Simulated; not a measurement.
# N2CLi2, BLYP: a self-consistent calculation at fixed positions

Program: an electronic-structure code (development build), plane waves with its own PAW datasets. The cell matches entry 4031435 of the Crystallography Open Database, at 1.014 times its volume per atom.

## Input

Lengths are in Å, energies in eV and positions fractional. Keys for the starting density, mixing and convergence are left out.

```yaml
crystal:
  lattice:
    - [0.0, 3.704171, 0.0]
    - [3.704171, 0.0, 0.0]
    - [1.852086, 1.852086, -4.354184]
  atoms:
    - { symbol: "N", position: [0.1419, 0.1419, 0.7162] }
    - { symbol: "N", position: [0.8581, 0.8581, 0.2838] }
    - { symbol: C, position: [0.0, 0.0, 0.0] }
    - { symbol: Li, position: [0.75, 0.25, 0.5] }
    - { symbol: Li, position: [0.25, 0.75, 0.5] }
kpoints:
  mp_grid: { grid: [5, 5, 4], shift: [0.5, 0.5, 0.5] }
magnetization:
  spin_polarized: false
scf:
  occupations: { method: methfessel_paxton, width: 0.1374 }
  lower_state_search: "off"
hamiltonian:
  pseudopotentials: { kind: paw }
  xc: blyp
basis:
  ecutwfc: 420
```

## Result

- Free energy: -1436.6039 eV per cell, -287.3208 eV per atom (its zero depends on the PAW datasets)
- Energy extrapolated to zero smearing: -1436.6039 eV per cell
- Valence electrons: 20
- k-points at the start of the run: 30
- Spin: not polarised

Electrons near each atom are the smooth valence density's integral over a sphere (radii in Å: N 1.02, C 1.06, Li 1.40). The spheres may overlap, only waves up to 11 Å⁻¹ are summed, and the values aren't ionic charges.

| Atom | Electrons |
|---|---|
| N 1 | 5.36 |
| N 2 | 5.36 |
| C 3 | 5.19 |
| Li 4 | 3.26 |
| Li 5 | 3.26 |

Long-wave Fourier components of the smooth valence density, as its integral over the cell times exp(-iG·r), in electrons:

| h k l | d, Å | Re | Im |
|---|---|---|---|
| 0 0 1 | 4.354 | -3.52 | 0.00 |
| 0 1 1 | 3.409 | 7.27 | 0.00 |
| 1 0 1 | 3.409 | 7.27 | 0.00 |
| 0 1 0 | 3.409 | 7.27 | 0.00 |
| 1 0 0 | 3.409 | 7.27 | 0.00 |
| 1 1 1 | 2.619 | 4.49 | 0.00 |
| 1 -1 0 | 2.619 | 4.49 | 0.00 |
| 0 1 2 | 2.285 | -3.25 | 0.00 |
| 1 0 2 | 2.285 | -3.25 | 0.00 |
| 0 1 -1 | 2.285 | -3.25 | 0.00 |
| 1 0 -1 | 2.285 | -3.25 | 0.00 |
| 1 1 0 | 2.244 | 3.57 | 0.00 |
| 1 1 2 | 2.244 | 3.57 | 0.00 |
| 1 -1 1 | 2.244 | 3.57 | 0.00 |

This state isn't known to be the ground state.
